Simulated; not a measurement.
# ZrK2B2O6, PBE: a self-consistent calculation at fixed positions

Program: an electronic-structure code (development build), plane waves with its own PAW datasets. The cell is a slab in vacuum. It was generated, and needn't be a real material.

## Input

Lengths are in Å, energies in eV and positions fractional. Keys for the starting density, mixing and convergence are left out.

```yaml
crystal:
  lattice:
    - [6.567394, 0.0, 0.0]
    - [-2.014975, 4.776843, 0.0]
    - [0.0, 0.0, 14.778741]
  atoms:
    - { symbol: Zr, position: [0.978906, 0.040802, 0.038227] }
    - { symbol: K, position: [0.574062, 0.332302, 0.094008] }
    - { symbol: K, position: [0.202821, 0.157996, 0.262206] }
    - { symbol: B, position: [0.10359, 0.605293, 0.156912] }
    - { symbol: B, position: [0.634626, 0.869095, 0.210407] }
    - { symbol: O, position: [0.133844, 0.41932, 0.102741] }
    - { symbol: O, position: [0.13586, 0.830826, 0.101356] }
    - { symbol: O, position: [0.042448, 0.586185, 0.247793] }
    - { symbol: O, position: [0.63209, 0.658744, 0.254656] }
    - { symbol: O, position: [0.642212, 0.10587, 0.260877] }
    - { symbol: O, position: [0.712339, 0.938817, 0.113503] }
kpoints:
  mp_grid: { grid: [3, 4, 1], shift: [0.5, 0.5, 0.0] }
magnetization:
  spin_polarized: false
scf:
  occupations: { method: fermi_dirac }
  lower_state_search: "off"
hamiltonian:
  pseudopotentials: { kind: paw }
  xc: pbe
basis:
  ecutwfc: 420
```

## Result

- Free energy: -10979.4698 eV per cell, -998.1336 eV per atom (its zero depends on the PAW datasets)
- Energy extrapolated to zero smearing: -10979.3767 eV per cell
- Valence electrons: 72
- k-points at the start of the run: 6
- Spin: not polarised

Electrons near each atom are the smooth valence density's integral over a sphere (radii in Å: Zr 1.40, K 1.40, B 1.15, O 0.95). The spheres may overlap, only waves up to 11 Å⁻¹ are summed, and the values aren't ionic charges.

| Atom | Electrons |
|---|---|
| Zr 1 | 10.29 |
| K 2 | 7.86 |
| K 3 | 7.83 |
| B 4 | 5.49 |
| B 5 | 5.21 |
| O 6 | 5.90 |
| O 7 | 5.87 |
| O 8 | 5.69 |
| O 9 | 5.80 |
| O 10 | 5.61 |
| O 11 | 5.77 |

Long-wave Fourier components of the smooth valence density, as its integral over the cell times exp(-iG·r), in electrons:

| h k l | d, Å | Re | Im |
|---|---|---|---|
| 0 0 1 | 14.779 | 33.3 | -50.5 |
| 0 0 2 | 7.389 | -12.5 | -30.1 |
| 1 0 0 | 6.051 | 9.55 | 2.09 |
| 1 0 1 | 5.600 | 10.7 | -1.51 |
| 1 0 -1 | 5.600 | 8.04 | 3.35 |
| 0 0 3 | 4.926 | -2.04 | -3.11 |
| 0 1 0 | 4.777 | 7.82 | -2.80 |
| 1 -1 0 | 4.754 | 5.36 | 2.75 |
| 1 0 2 | 4.682 | 7.60 | -5.93 |
| 1 0 -2 | 4.682 | 6.92 | 4.63 |
| 0 1 1 | 4.545 | 5.72 | -4.29 |
| 0 1 -1 | 4.545 | 6.58 | 0.22 |
| 1 -1 1 | 4.526 | 5.77 | 1.70 |
| 1 -1 -1 | 4.526 | 3.32 | 2.74 |

This state isn't known to be the ground state.
